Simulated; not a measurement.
# SbBr3Cs, LDA: a self-consistent calculation at fixed positions

Program: an electronic-structure code (development build), plane waves with its own PAW datasets. The cell is a known structure type with other elements put in, at an estimated volume. It was generated, and needn't be a real material.

## Input

Lengths are in Å, energies in eV and positions fractional. Keys for the starting density, mixing and convergence are left out.

```yaml
crystal:
  lattice:
    - [5.827794, 0.0, 0.0]
    - [0.0, 5.827794, 0.0]
    - [0.0, 0.0, 5.827794]
  atoms:
    - { symbol: Sb, position: [0.5, 0.5, 0.5] }
    - { symbol: Br, position: [0.0, 0.5, 0.5] }
    - { symbol: Br, position: [0.5, 0.0, 0.5] }
    - { symbol: Br, position: [0.5, 0.5, 0.0] }
    - { symbol: Cs, position: [0.0, 0.0, 0.0] }
kpoints:
  mp_grid: { grid: [3, 3, 3], shift: [0.0, 0.0, 0.0] }
magnetization:
  spin_polarized: false
scf:
  occupations: { method: fermi_dirac }
  lower_state_search: "off"
hamiltonian:
  pseudopotentials: { kind: paw }
  xc: lda
basis:
  ecutwfc: 420
```

## Result

- Free energy: -19926.5328 eV per cell, -3985.3066 eV per atom (its zero depends on the PAW datasets)
- Energy extrapolated to zero smearing: -19926.4682 eV per cell
- Valence electrons: 45
- k-points at the start of the run: 4
- Spin: not polarised

Electrons near each atom are the smooth valence density's integral over a sphere (radii in Å: Sb 1.40, Br 1.40, Cs 1.40). The spheres may overlap, only waves up to 11 Å⁻¹ are summed, and the values aren't ionic charges.

| Atom | Electrons |
|---|---|
| Sb 1 | 12.86 |
| Br 2 | 6.01 |
| Br 3 | 6.01 |
| Br 4 | 6.01 |
| Cs 5 | 6.65 |

Long-wave Fourier components of the smooth valence density, as its integral over the cell times exp(-iG·r), in electrons:

| h k l | d, Å | Re | Im |
|---|---|---|---|
| 0 0 1 | 5.828 | -11.8 | 0.00 |
| 0 1 0 | 5.828 | -11.8 | 0.00 |
| 1 0 0 | 5.828 | -11.8 | 0.00 |
| 0 1 1 | 4.121 | 11.2 | 0.00 |
| 0 1 -1 | 4.121 | 11.2 | 0.00 |
| 1 0 1 | 4.121 | 11.2 | 0.00 |
| 1 0 -1 | 4.121 | 11.2 | 0.00 |
| 1 1 0 | 4.121 | 11.2 | 0.00 |
| 1 -1 0 | 4.121 | 11.2 | 0.00 |
| 1 1 1 | 3.365 | 4.43 | 0.00 |
| 1 1 -1 | 3.365 | 4.43 | 0.00 |
| 1 -1 1 | 3.365 | 4.43 | 0.00 |
| 1 -1 -1 | 3.365 | 4.43 | 0.00 |
| 0 0 2 | 2.914 | 19.5 | 0.00 |

This state isn't known to be the ground state.
